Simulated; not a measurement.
# Rb2Cu2O5, PBE +U: a self-consistent calculation at fixed positions

Program: an electronic-structure code (development build), plane waves with its own PAW datasets. The cell is a known structure type with other elements put in, at an estimated volume. It was generated, and needn't be a real material.

## Input

Lengths are in Å, energies in eV and positions fractional. Keys for the starting density, mixing and convergence are left out.

```yaml
crystal:
  lattice:
    - [0.0, 3.77244008, 0.0]
    - [5.60295572, -1.88622054, 0.0]
    - [1.23784845, 0.0, -6.7718149]
  atoms:
    - { symbol: Rb, position: [0.59812, 0.19624, 0.15275] }
    - { symbol: Rb, position: [0.40188, 0.80376, 0.84725] }
    - { symbol: Cu, position: [0.85229, 0.70458, 0.4103], spin: 1.0 }
    - { symbol: Cu, position: [0.14771, 0.29542, 0.5897], spin: 1.0 }
    - { symbol: O, position: [0.0, 0.0, 0.5] }
    - { symbol: O, position: [0.6772, 0.3544, 0.5224] }
    - { symbol: O, position: [0.3228, 0.6456, 0.4776] }
    - { symbol: O, position: [0.8767, 0.7534, 0.1609] }
    - { symbol: O, position: [0.1233, 0.2466, 0.8391] }
kpoints:
  mp_grid: { grid: [5, 3, 3], shift: [0.5, 0.5, 0.0] }
magnetization:
  spin_polarized: true
scf:
  occupations: { method: fermi_dirac }
hamiltonian:
  pseudopotentials: { kind: paw }
  xc: pbe
  hubbard:
    projectors: all-electron-ortho-atomic
    sites: [{ species: Cu, l: d, u_eff: 6.03 }]
    double_counting: amf
basis:
  ecutwfc: 420
```

## Result

- Free energy: -22614.8671 eV per cell, -2512.7630 eV per atom (its zero depends on the PAW datasets)
- Energy extrapolated to zero smearing: -22614.7416 eV per cell
- Valence electrons: 86
- k-points at the start of the run: 23 (the crystal's symmetry wasn't imposed)
- Spin: collinear
- Total spin moment of the cell: about 0.0 μB

Electrons near each atom are the smooth valence density's integral over a sphere (radii in Å: Rb 1.40, Cu 1.40, O 0.95). The spheres may overlap, only waves up to 11 Å⁻¹ are summed, and the values aren't ionic charges. The spin moments are the program's own, from other spheres that don't overlap.

| Atom | Electrons | Spin moment, μB |
|---|---|---|
| Rb 1 | 7.50 | 0.01 |
| Rb 2 | 7.50 | -0.01 |
| Cu 3 | 19.84 | -0.49 |
| Cu 4 | 19.84 | 0.49 |
| O 5 | 5.57 | 0.00 |
| O 6 | 5.56 | 0.01 |
| O 7 | 5.56 | -0.01 |
| O 8 | 5.58 | -0.42 |
| O 9 | 5.58 | 0.42 |

Long-wave Fourier components of the smooth valence density, as its integral over the cell times exp(-iG·r), in electrons:

| h k l | d, Å | Re | Im |
|---|---|---|---|
| 0 0 1 | 6.772 | -32.3 | 0.00 |
| 0 1 0 | 5.512 | -5.95 | 0.00 |
| 0 1 1 | 4.709 | 29.2 | 0.00 |
| 0 1 -1 | 3.942 | -6.83 | 0.00 |
| 1 -1 0 | 3.569 | 17.6 | 0.00 |
| 1 0 0 | 3.569 | 17.6 | 0.00 |
| 0 0 2 | 3.386 | 19.3 | 0.00 |
| 1 -1 -1 | 3.236 | 5.18 | 0.00 |
| 1 0 1 | 3.236 | 5.18 | 0.00 |
| 0 1 2 | 3.148 | -32.0 | 0.00 |
| 1 -1 1 | 3.084 | -36.6 | 0.00 |
| 1 0 -1 | 3.084 | -36.6 | 0.00 |
| 0 2 0 | 2.756 | -35.2 | 0.00 |
| 0 2 1 | 2.730 | -2.96 | 0.00 |

This state isn't known to be the ground state.
